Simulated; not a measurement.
# Cr2O2Br2, a composed functional: a self-consistent calculation at fixed positions

Program: an electronic-structure code (development build), plane waves with its own PAW datasets. The cell is strained, with displaced atoms. It was generated, and needn't be a real material.

## Input

Lengths are in Å, energies in eV and positions fractional. Keys for the starting density, mixing and convergence are left out.

```yaml
crystal:
  lattice:
    - [3.889075, 0.000663, -0.001163]
    - [0.000555, 3.254897, -0.001021]
    - [-0.002518, -0.002641, 8.423196]
  atoms:
    - { symbol: Cr, position: [0.24681, 0.25035, 0.102356], spin: 3.0 }
    - { symbol: Cr, position: [0.74916, 0.74425, 0.892567], spin: 3.0 }
    - { symbol: O, position: [0.243434, 0.734896, 0.963154] }
    - { symbol: O, position: [0.755057, 0.26402, 0.032431] }
    - { symbol: Br, position: [0.245094, 0.729569, 0.319483] }
    - { symbol: Br, position: [0.745056, 0.254119, 0.680336] }
kpoints:
  mp_grid: { grid: [3, 3, 1], shift: [0, 0, 0] }
magnetization:
  spin_polarized: true
scf:
  occupations: { method: fermi_dirac }
hamiltonian:
  pseudopotentials: { kind: paw }
  xc: { preset: r2scan0, exx: 0.33 }
basis:
  ecutwfc: 500
```

## Result

The hybrid ran on the mesh above. Its free energy and density were then corrected to a 5×6×2 mesh, by adding the change that an r2SCAN run showed between the two meshes.

- Free energy: -13487.8889 eV per cell, -2247.9815 eV per atom (its zero depends on the PAW datasets)
- Valence electrons: 54
- k-points at the start of the run: 5
- Spin: collinear
- Total spin moment of the cell: about 6.0 μB

Electrons near each atom are the smooth valence density's integral over a sphere (radii in Å: Cr 1.40, O 0.95, Br 1.40). The spheres may overlap, only waves up to 11 Å⁻¹ are summed, and the values aren't ionic charges. The spin moments are the program's own, from other spheres that don't overlap.

| Atom | Electrons | Spin moment, μB |
|---|---|---|
| Cr 1 | 13.61 | 2.50 |
| Cr 2 | 13.64 | 2.49 |
| O 3 | 5.83 | 0.01 |
| O 4 | 5.83 | 0.01 |
| Br 5 | 6.23 | -0.02 |
| Br 6 | 6.25 | -0.02 |

Long-wave Fourier components of the smooth valence density, as its integral over the cell times exp(-iG·r), in electrons:

| h k l | d, Å | Re | Im |
|---|---|---|---|
| 0 0 1 | 8.423 | 26.6 | 0.48 |
| 0 0 2 | 4.212 | 9.13 | 0.44 |
| 1 0 0 | 3.889 | 0.54 | 0.01 |
| 1 0 -1 | 3.532 | 17.4 | 0.18 |
| 1 0 1 | 3.530 | -16.4 | -0.51 |
| 0 1 0 | 3.255 | -1.78 | -0.04 |
| 0 1 -1 | 3.037 | 7.05 | -0.27 |
| 0 1 1 | 3.035 | -8.88 | -0.14 |
| 1 0 -2 | 2.858 | 10.1 | -0.37 |
| 1 0 2 | 2.856 | -9.42 | -0.52 |
| 0 0 3 | 2.808 | 4.76 | -0.04 |
| 0 1 -2 | 2.576 | 22.0 | -0.14 |
| 0 1 2 | 2.575 | -23.1 | -1.06 |
| 1 1 0 | 2.497 | -4.66 | -0.11 |

This state isn't known to be the ground state. A hybrid can settle in a wrong state on a partly filled d or f shell, so these values are doubtful.
